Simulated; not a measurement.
# TlRu, PBE: a self-consistent calculation at fixed positions

Program: an electronic-structure code (development build), plane waves with its own PAW datasets. The cell is a known structure type with other elements put in, then strained and with its atoms displaced. It was generated, and needn't be a real material.

## Input

Lengths are in Å, energies in eV and positions fractional. Keys for the starting density, mixing and convergence are left out.

```yaml
crystal:
  lattice:
    - [3.632715, -0.010473, -0.037553]
    - [-0.010473, 3.578856, -0.008639]
    - [-0.037553, -0.008639, 3.565021]
  atoms:
    - { symbol: Tl, position: [0.031417, 0.003787, 0.030245] }
    - { symbol: Ru, position: [0.511088, 0.547433, 0.506204] }
kpoints:
  mp_grid: { grid: [5, 5, 5], shift: [0.5, 0.0, 0.5] }
magnetization:
  spin_polarized: false
scf:
  occupations: { method: fermi_dirac }
  lower_state_search: "off"
hamiltonian:
  pseudopotentials: { kind: paw }
  xc: pbe
basis:
  ecutwfc: 420
```

## Result

- Free energy: -17320.7670 eV per cell, -8660.3835 eV per atom (its zero depends on the PAW datasets)
- Energy extrapolated to zero smearing: -17320.7110 eV per cell
- Valence electrons: 29
- k-points at the start of the run: 63
- Spin: not polarised

Electrons near each atom are the smooth valence density's integral over a sphere (radii in Å: Tl 1.40, Ru 1.40). The spheres may overlap, only waves up to 11 Å⁻¹ are summed, and the values aren't ionic charges.

| Atom | Electrons |
|---|---|
| Tl 1 | 11.23 |
| Ru 2 | 14.67 |

Long-wave Fourier components of the smooth valence density, as its integral over the cell times exp(-iG·r), in electrons:

| h k l | d, Å | Re | Im |
|---|---|---|---|
| 1 0 0 | 3.632 | -3.09 | -0.85 |
| 0 1 0 | 3.579 | -2.45 | 3.08 |
| 0 0 1 | 3.564 | -3.07 | -1.11 |
| 1 0 -1 | 2.571 | 13.9 | -0.29 |
| 1 -1 0 | 2.557 | 13.5 | 0.88 |
| 1 1 0 | 2.542 | 13.0 | -4.15 |
| 0 1 -1 | 2.532 | 13.3 | -1.15 |
| 0 1 1 | 2.519 | 13.0 | -3.83 |
| 1 0 1 | 2.518 | 13.1 | -2.95 |
| 1 -1 -1 | 2.089 | -1.89 | -1.59 |
| 1 1 -1 | 2.087 | -1.78 | 1.89 |
| 1 -1 1 | 2.067 | -2.24 | -2.60 |
| 1 1 1 | 2.052 | -1.91 | 0.80 |
| 2 0 0 | 1.816 | 7.75 | -1.88 |

This state isn't known to be the ground state.
